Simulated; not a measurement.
# RhSn2Li, PBE: a self-consistent calculation at fixed positions

Program: an electronic-structure code (development build), plane waves with its own PAW datasets. The cell is a known structure type with other elements put in, then strained and with its atoms displaced. It was generated, and needn't be a real material.

## Input

Lengths are in Å, energies in eV and positions fractional. Keys for the starting density, mixing and convergence are left out.

```yaml
crystal:
  lattice:
    - [-0.034373, 3.31594, 3.559368]
    - [3.390464, 0.01406, 3.510935]
    - [3.471174, 3.348217, -0.06665]
  atoms:
    - { symbol: Rh, position: [0.486137, 0.513152, 0.516761] }
    - { symbol: Sn, position: [0.265547, 0.244761, 0.216128] }
    - { symbol: Sn, position: [0.751286, 0.706719, 0.755912] }
    - { symbol: Li, position: [0.989817, 0.953368, 0.025526] }
kpoints:
  mp_grid: { grid: [5, 5, 5], shift: [0.0, 0.5, 0.0] }
magnetization:
  spin_polarized: false
scf:
  occupations: { method: fermi_dirac }
  lower_state_search: "off"
hamiltonian:
  pseudopotentials: { kind: paw }
  xc: pbe
basis:
  ecutwfc: 420
```

## Result

- Free energy: -18657.1365 eV per cell, -4664.2841 eV per atom (its zero depends on the PAW datasets)
- Energy extrapolated to zero smearing: -18657.1027 eV per cell
- Valence electrons: 48
- k-points at the start of the run: 63
- Spin: not polarised

Electrons near each atom are the smooth valence density's integral over a sphere (radii in Å: Rh 1.40, Sn 1.40, Li 1.40). The spheres may overlap, only waves up to 11 Å⁻¹ are summed, and the values aren't ionic charges.

| Atom | Electrons |
|---|---|
| Rh 1 | 16.07 |
| Sn 2 | 12.18 |
| Sn 3 | 12.18 |
| Li 4 | 2.66 |

Long-wave Fourier components of the smooth valence density, as its integral over the cell times exp(-iG·r), in electrons:

| h k l | d, Å | Re | Im |
|---|---|---|---|
| 0 0 1 | 4.043 | -8.44 | 1.26 |
| 1 0 0 | 3.991 | -11.7 | -0.96 |
| 1 1 1 | 3.945 | -10.1 | 1.89 |
| 0 1 0 | 3.921 | -13.2 | 1.35 |
| 1 1 0 | 3.567 | -4.17 | -1.05 |
| 0 1 1 | 3.446 | -3.98 | -6.29 |
| 1 0 1 | 3.325 | -4.09 | -1.02 |
| 1 0 -1 | 2.520 | 23.9 | 0.22 |
| 1 2 1 | 2.439 | 22.3 | 3.51 |
| 0 1 -1 | 2.438 | 22.9 | 1.75 |
| 2 1 1 | 2.426 | 23.2 | 2.05 |
| 1 1 2 | 2.409 | 22.5 | 1.82 |
| 1 -1 0 | 2.377 | 22.4 | -1.56 |
| 1 1 -1 | 2.155 | -9.29 | -0.06 |

This state isn't known to be the ground state.
